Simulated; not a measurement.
# Ge4Ag4Li8, a composed functional: a self-consistent calculation at fixed positions

Program: an electronic-structure code (development build), plane waves with its own PAW datasets. The cell is a slab in vacuum. It was generated, and needn't be a real material.

## Input

Lengths are in Å, energies in eV and positions fractional. Keys for the starting density, mixing and convergence are left out.

```yaml
crystal:
  lattice:
    - [14.25114, 0.0, 0.0]
    - [0.783138, -4.306593, 0.0]
    - [0.0, 0.0, 16.282938]
  atoms:
    - { symbol: Ge, position: [0.831408, 0.599681, 0.085379] }
    - { symbol: Ge, position: [0.131672, 0.898311, 0.180389] }
    - { symbol: Ge, position: [0.59619, 0.146647, 0.146553] }
    - { symbol: Ge, position: [0.401294, 0.273314, 0.078265] }
    - { symbol: Ag, position: [0.907601, 0.044541, 0.01681] }
    - { symbol: Ag, position: [0.089534, 0.974949, 0.007796] }
    - { symbol: Ag, position: [0.653139, 0.66549, 0.055774] }
    - { symbol: Ag, position: [0.325433, 0.844954, 0.195424] }
    - { symbol: Li, position: [0.757709, 0.120444, 0.131843] }
    - { symbol: Li, position: [0.194205, 0.414089, 0.10273] }
    - { symbol: Li, position: [0.681549, 0.782146, 0.204199] }
    - { symbol: Li, position: [0.287886, 0.828868, 0.034842] }
    - { symbol: Li, position: [0.487837, 0.773412, 0.059962] }
    - { symbol: Li, position: [0.483618, 0.725458, 0.215832] }
    - { symbol: Li, position: [0.029969, 0.406253, 0.077645] }
    - { symbol: Li, position: [0.959104, 0.97319, 0.153162] }
kpoints:
  mp_grid: { grid: [2, 4, 1], shift: [0.5, 0.0, 0.0] }
magnetization:
  spin_polarized: false
scf:
  occupations: { method: gaussian, width: 0.1518 }
  lower_state_search: "off"
hamiltonian:
  pseudopotentials: { kind: paw }
  xc: { exchange: { rpw86: 0.83, pbe: 0.17 }, correlation: lyp }
basis:
  ecutwfc: 420
```

## Result

- Free energy: -49432.0586 eV per cell, -3089.5037 eV per atom (its zero depends on the PAW datasets)
- Energy extrapolated to zero smearing: -49432.0110 eV per cell
- Valence electrons: 156
- k-points at the start of the run: 4
- Spin: not polarised

Electrons near each atom are the smooth valence density's integral over a sphere (radii in Å: Ge 1.40, Ag 1.40, Li 1.40). The spheres may overlap, only waves up to 11 Å⁻¹ are summed, and the values aren't ionic charges.

| Atom | Electrons |
|---|---|
| Ge 1 | 12.94 |
| Ge 2 | 12.72 |
| Ge 3 | 12.97 |
| Ge 4 | 12.74 |
| Ag 5 | 18.12 |
| Ag 6 | 18.08 |
| Ag 7 | 18.14 |
| Ag 8 | 18.01 |
| Li 9 | 3.01 |
| Li 10 | 2.69 |
| Li 11 | 3.07 |
| Li 12 | 2.58 |
| Li 13 | 2.99 |
| Li 14 | 2.72 |
| Li 15 | 2.93 |
| Li 16 | 2.83 |

Long-wave Fourier components of the smooth valence density, as its integral over the cell times exp(-iG·r), in electrons:

| h k l | d, Å | Re | Im |
|---|---|---|---|
| 0 0 1 | 16.283 | 115 | -78.9 |
| 1 0 0 | 14.021 | 4.92 | 0.32 |
| 1 0 1 | 10.625 | 3.85 | 22.4 |
| 1 0 -1 | 10.625 | 19.8 | -2.12 |
| 0 0 2 | 8.142 | 37.5 | -89.6 |
| 1 0 2 | 7.041 | 28.0 | 35.1 |
| 1 0 -2 | 7.041 | 19.2 | 10.9 |
| 2 0 0 | 7.011 | 0.44 | -4.64 |
| 2 0 1 | 6.439 | 3.40 | 5.00 |
| 2 0 -1 | 6.439 | 8.22 | -11.2 |
| 0 0 3 | 5.428 | -1.99 | -46.6 |
| 2 0 2 | 5.312 | 12.2 | 7.17 |
| 2 0 -2 | 5.312 | 16.8 | -4.96 |
| 1 0 3 | 5.062 | 52.2 | 18.8 |

This state isn't known to be the ground state.
